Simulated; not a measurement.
# Cs2I2Cu2Cl2, PBE: a self-consistent calculation at fixed positions

Program: an electronic-structure code (development build), plane waves with its own PAW datasets. The cell is a known structure type with other elements put in, then strained and with its atoms displaced. It was generated, and needn't be a real material.

## Input

Lengths are in Å, energies in eV and positions fractional. Keys for the starting density, mixing and convergence are left out.

```yaml
crystal:
  lattice:
    - [4.807941, -0.064533, -0.00319]
    - [2.508571, -7.928914, 0.100441]
    - [0.005043, 0.09953, -7.65437]
  atoms:
    - { symbol: Cs, position: [0.429854, 0.202871, 0.277279] }
    - { symbol: Cs, position: [0.60792, 0.801083, 0.757684] }
    - { symbol: I, position: [0.292492, 0.41934, 0.751883] }
    - { symbol: I, position: [0.668001, 0.597712, 0.243606] }
    - { symbol: Cu, position: [0.891006, 0.217799, 0.748721], spin: 1, spin_axis: [-0.04632, 0.90174, -0.42979] }
    - { symbol: Cu, position: [0.123941, 0.751728, 0.248117], spin: 1, spin_axis: [-0.4014, -0.57217, 0.71519] }
    - { symbol: Cl, position: [0.969375, 0.008709, 0.489997] }
    - { symbol: Cl, position: [0.990504, 0.984935, 0.981038] }
kpoints:
  mp_grid: { grid: [4, 3, 3], shift: [0.0, 0.0, 0.0] }
magnetization:
  noncollinear: true
  spin_orbit: false
scf:
  occupations: { method: fermi_dirac }
hamiltonian:
  pseudopotentials: { kind: paw }
  xc: pbe
basis:
  ecutwfc: 420
```

## Result

- Free energy: -41784.2551 eV per cell, -5223.0319 eV per atom (its zero depends on the PAW datasets)
- Energy extrapolated to zero smearing: -41784.2549 eV per cell
- Valence electrons: 104
- k-points at the start of the run: 19
- Spin: spinor wavefunctions, with every site's spin moment under 0.01 μB

Electrons near each atom are the smooth valence density's integral over a sphere (radii in Å: Cs 1.40, I 1.40, Cu 1.40, Cl 1.28). The spheres may overlap, only waves up to 11 Å⁻¹ are summed, and the values aren't ionic charges.

| Atom | Electrons |
|---|---|
| Cs 1 | 6.70 |
| Cs 2 | 6.69 |
| I 3 | 15.06 |
| I 4 | 15.12 |
| Cu 5 | 18.08 |
| Cu 6 | 18.16 |
| Cl 7 | 6.21 |
| Cl 8 | 6.19 |

Long-wave Fourier components of the smooth valence density, as its integral over the cell times exp(-iG·r), in electrons:

| h k l | d, Å | Re | Im |
|---|---|---|---|
| 0 1 0 | 7.893 | -5.30 | 1.98 |
| 0 0 1 | 7.652 | -0.04 | 0.52 |
| 0 1 -1 | 5.567 | -38.6 | -0.18 |
| 0 1 1 | 5.424 | 36.8 | 5.67 |
| 1 1 0 | 4.633 | 22.8 | 3.55 |
| 1 0 0 | 4.564 | 16.2 | -0.05 |
| 1 1 -1 | 3.973 | -2.70 | 0.48 |
| 1 1 1 | 3.953 | 3.24 | -2.01 |
| 0 2 0 | 3.946 | -18.2 | -6.56 |
| 1 0 1 | 3.936 | -3.29 | 4.56 |
| 1 0 -1 | 3.904 | 4.00 | -4.70 |
| 0 0 2 | 3.826 | -55.3 | 2.29 |
| 1 2 0 | 3.597 | 9.18 | -1.37 |
| 0 2 -1 | 3.545 | 19.5 | -2.25 |

This state isn't known to be the ground state.
